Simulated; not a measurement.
# Pu2S4, r2SCAN: a self-consistent calculation at fixed positions

Program: an electronic-structure code (development build), plane waves with its own PAW datasets. The cell matches entry 2101580 of the Crystallography Open Database, at 1.018 times its volume per atom.

## Input

Lengths are in Å, energies in eV and positions fractional. Keys for the starting density, mixing and convergence are left out.

```yaml
crystal:
  lattice:
    - [3.966124, 0.0, 0.0]
    - [0.0, 3.966124, 0.0]
    - [0.0, 0.0, 8.00869371]
  atoms:
    - { symbol: Pu, position: [0.0, 0.0, 0.018] }
    - { symbol: Pu, position: [0.5, 0.5, 0.482] }
    - { symbol: S, position: [0.0, 0.0, 0.385] }
    - { symbol: S, position: [0.5, 0.5, 0.115] }
    - { symbol: S, position: [0.5, 0.0, 0.75] }
    - { symbol: S, position: [0.0, 0.5, 0.75] }
kpoints:
  mp_grid: { grid: [5, 5, 3], shift: [0.5, 0.5, 0.0] }
magnetization:
  spin_polarized: false
scf:
  occupations: { method: fermi_dirac }
  lower_state_search: standard
hamiltonian:
  pseudopotentials: { kind: paw }
  xc: r2scan
basis:
  ecutwfc: 500
```

## Result

- Free energy: -33784.6548 eV per cell, -5630.7758 eV per atom (its zero depends on the PAW datasets)
- Energy extrapolated to zero smearing: -33784.4474 eV per cell
- Valence electrons: 56
- k-points at the start of the run: 12
- Spin: not polarised

Electrons near each atom are the smooth valence density's integral over a sphere (radii in Å: Pu 1.40, S 1.32). The spheres may overlap, only waves up to 11 Å⁻¹ are summed, and the values aren't ionic charges.

| Atom | Electrons |
|---|---|
| Pu 1 | 13.13 |
| Pu 2 | 13.13 |
| S 3 | 5.40 |
| S 4 | 5.40 |
| S 5 | 5.27 |
| S 6 | 5.27 |

Long-wave Fourier components of the smooth valence density, as the integral over the cell of the density times exp(-iG·r), in electrons:

| h k l | d, Å | Re | Im |
|---|---|---|---|
| 0 0 1 | 8.009 | 0.00 | 0.44 |
| 0 0 2 | 4.004 | 12.9 | 0.00 |
| 0 1 1 | 3.554 | 12.7 | 0.00 |
| 0 1 -1 | 3.554 | 12.7 | 0.00 |
| 1 0 1 | 3.554 | 12.7 | 0.00 |
| 1 0 -1 | 3.554 | 12.7 | 0.00 |
| 0 1 2 | 2.818 | 0.00 | 1.72 |
| 0 1 -2 | 2.818 | 0.00 | -1.72 |
| 1 0 2 | 2.818 | 0.00 | 1.72 |
| 1 0 -2 | 2.818 | 0.00 | -1.72 |
| 1 1 0 | 2.804 | 13.6 | 0.00 |
| 1 -1 0 | 2.804 | 13.6 | 0.00 |
| 0 0 3 | 2.670 | 0.00 | -11.5 |
| 1 1 1 | 2.647 | 0.00 | -8.23 |

This state isn't known to be the ground state.
